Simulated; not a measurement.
# Fe6Ge6Mg, PBE: a self-consistent calculation at fixed positions

Program: an electronic-structure code (development build), plane waves with its own PAW datasets. The cell is strained, with displaced atoms. It was generated, and needn't be a real material.

## Input

Lengths are in Å, energies in eV and positions fractional. Keys for the starting density, mixing and convergence are left out.

```yaml
crystal:
  lattice:
    - [2.547164, 4.358587, 0.028894]
    - [-2.560058, 4.366032, 0.001275]
    - [0.043851, 0.027655, 7.573864]
  atoms:
    - { symbol: Fe, position: [0.499078, 0.519048, 0.24769] }
    - { symbol: Fe, position: [0.488294, 0.013708, 0.250937] }
    - { symbol: Fe, position: [0.016056, 0.489267, 0.242117] }
    - { symbol: Fe, position: [0.994489, 0.499608, 0.756071] }
    - { symbol: Fe, position: [0.490314, 0.995177, 0.766554] }
    - { symbol: Fe, position: [0.500667, 0.483353, 0.756209] }
    - { symbol: Ge, position: [0.306183, 0.34432, 0.998782] }
    - { symbol: Ge, position: [0.680385, 0.658337, 0.987092] }
    - { symbol: Mg, position: [0.985886, 0.999269, 0.987727] }
    - { symbol: Ge, position: [0.98967, 0.030421, 0.333506] }
    - { symbol: Ge, position: [0.976219, 0.016793, 0.667091] }
    - { symbol: Ge, position: [0.349558, 0.33555, 0.480743] }
    - { symbol: Ge, position: [0.645034, 0.669403, 0.502907] }
kpoints:
  mp_grid: { grid: [4, 4, 3], shift: [0.5, 0.0, 0.0] }
magnetization:
  spin_polarized: false
scf:
  occupations: { method: fermi_dirac }
  lower_state_search: "off"
hamiltonian:
  pseudopotentials: { kind: paw }
  xc: pbe
basis:
  ecutwfc: 420
```

## Result

- Free energy: -54576.4786 eV per cell, -4198.1907 eV per atom (its zero depends on the PAW datasets)
- Energy extrapolated to zero smearing: -54576.1816 eV per cell
- Valence electrons: 190
- k-points at the start of the run: 24
- Spin: not polarised

Electrons near each atom are the smooth valence density's integral over a sphere (radii in Å: Fe 1.40, Ge 1.40, Mg 1.40). The spheres may overlap, only waves up to 11 Å⁻¹ are summed, and the values aren't ionic charges.

| Atom | Electrons |
|---|---|
| Fe 1 | 16.30 |
| Fe 2 | 16.27 |
| Fe 3 | 16.33 |
| Fe 4 | 16.33 |
| Fe 5 | 16.28 |
| Fe 6 | 16.27 |
| Ge 7 | 13.66 |
| Ge 8 | 13.66 |
| Mg 9 | 9.11 |
| Ge 10 | 13.16 |
| Ge 11 | 13.18 |
| Ge 12 | 13.46 |
| Ge 13 | 13.36 |

Long-wave Fourier components of the smooth valence density, as the integral over the cell of the density times exp(-iG·r), in electrons:

| h k l | d, Å | Re | Im |
|---|---|---|---|
| 0 0 1 | 7.573 | -0.10 | 0.48 |
| 0 1 0 | 4.413 | -20.2 | -4.59 |
| 1 0 0 | 4.402 | -18.7 | -0.17 |
| 1 1 0 | 4.362 | -18.0 | -1.91 |
| 1 0 1 | 3.828 | -4.14 | 0.11 |
| 0 1 -1 | 3.823 | -2.50 | 0.72 |
| 0 1 1 | 3.803 | -6.97 | 2.18 |
| 1 1 1 | 3.792 | -8.45 | 1.53 |
| 0 0 2 | 3.787 | -37.1 | 8.60 |
| 1 0 -1 | 3.784 | 5.59 | -1.73 |
| 1 1 -1 | 3.768 | -8.25 | 0.03 |
| 1 0 2 | 2.890 | 2.79 | -2.50 |
| 0 1 -2 | 2.882 | -1.44 | 1.79 |
| 1 1 2 | 2.870 | 2.02 | -0.70 |

This state isn't known to be the ground state. Spin polarisation was switched off, and a magnetic state may lie much lower.
